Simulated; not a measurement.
# CrS2Li, a composed functional: a self-consistent calculation at fixed positions

Program: an electronic-structure code (development build), plane waves with its own PAW datasets. The cell is strained, with displaced atoms. It was generated, and needn't be a real material.

## Input

Lengths are in Å, energies in eV and positions fractional. Keys for the starting density, mixing and convergence are left out.

```yaml
crystal:
  lattice:
    - [1.671389, 2.908883, 0.006458]
    - [-1.691017, 2.920215, 0.02428]
    - [-0.031044, 0.030912, 5.926345]
  atoms:
    - { symbol: Cr, position: [0.995434, 0.988097, 0.005438], spin: 3.0 }
    - { symbol: S, position: [0.318859, 0.304654, 0.207741] }
    - { symbol: S, position: [0.657917, 0.615088, 0.764761] }
    - { symbol: Li, position: [0.135851, 0.955569, 0.481981] }
kpoints:
  mp_grid: { grid: [6, 6, 3], shift: [0, 0, 0] }
magnetization:
  spin_polarized: true
scf:
  occupations: { method: fermi_dirac, width: 0.0436 }
hamiltonian:
  pseudopotentials: { kind: paw }
  xc: { exchange: pbesol, correlation: pbesol, exx: { coeff: 0.345 } }
basis:
  ecutwfc: 420
```

## Result

- Free energy: -5353.5374 eV per cell, -1338.3844 eV per atom (its zero depends on the PAW datasets)
- Energy extrapolated to zero smearing: -5353.5374 eV per cell
- Valence electrons: 29
- k-points at the start of the run: 56
- Spin: collinear
- Total spin moment of the cell: about 3.0 μB

Electrons near each atom are the smooth valence density's integral over a sphere (radii in Å: Cr 1.40, S 1.32, Li 1.40). The spheres may overlap, only waves up to 11 Å⁻¹ are summed, and the values aren't ionic charges. The spin moments are the program's own, from other spheres that don't overlap.

| Atom | Electrons | Spin moment, μB |
|---|---|---|
| Cr 1 | 13.70 | 2.68 |
| S 2 | 5.68 | -0.04 |
| S 3 | 5.53 | -0.05 |
| Li 4 | 3.04 | 0.00 |

Long-wave Fourier components of the smooth valence density, as the integral over the cell of the density times exp(-iG·r), in electrons:

| h k l | d, Å | Re | Im |
|---|---|---|---|
| 0 0 1 | 5.926 | 11.6 | -0.51 |
| 0 0 2 | 2.963 | 6.18 | -1.07 |
| 0 1 0 | 2.921 | 8.12 | 0.45 |
| 1 1 0 | 2.914 | 8.44 | -0.80 |
| 1 0 0 | 2.904 | 7.87 | -1.34 |
| 0 1 1 | 2.635 | 3.32 | -1.61 |
| 1 1 1 | 2.626 | 9.91 | 2.69 |
| 1 0 -1 | 2.612 | 10.6 | 1.95 |
| 0 1 -1 | 2.605 | 9.53 | 1.11 |
| 1 1 -1 | 2.604 | 3.30 | 1.32 |
| 1 0 1 | 2.604 | 3.41 | 0.51 |
| 0 1 2 | 2.095 | 8.65 | 0.94 |
| 1 1 2 | 2.089 | 9.61 | 0.36 |
| 1 0 -2 | 2.078 | 8.98 | -0.80 |

This state isn't known to be the ground state. A hybrid can settle in a wrong state on a partly filled d or f shell, so these values are doubtful.
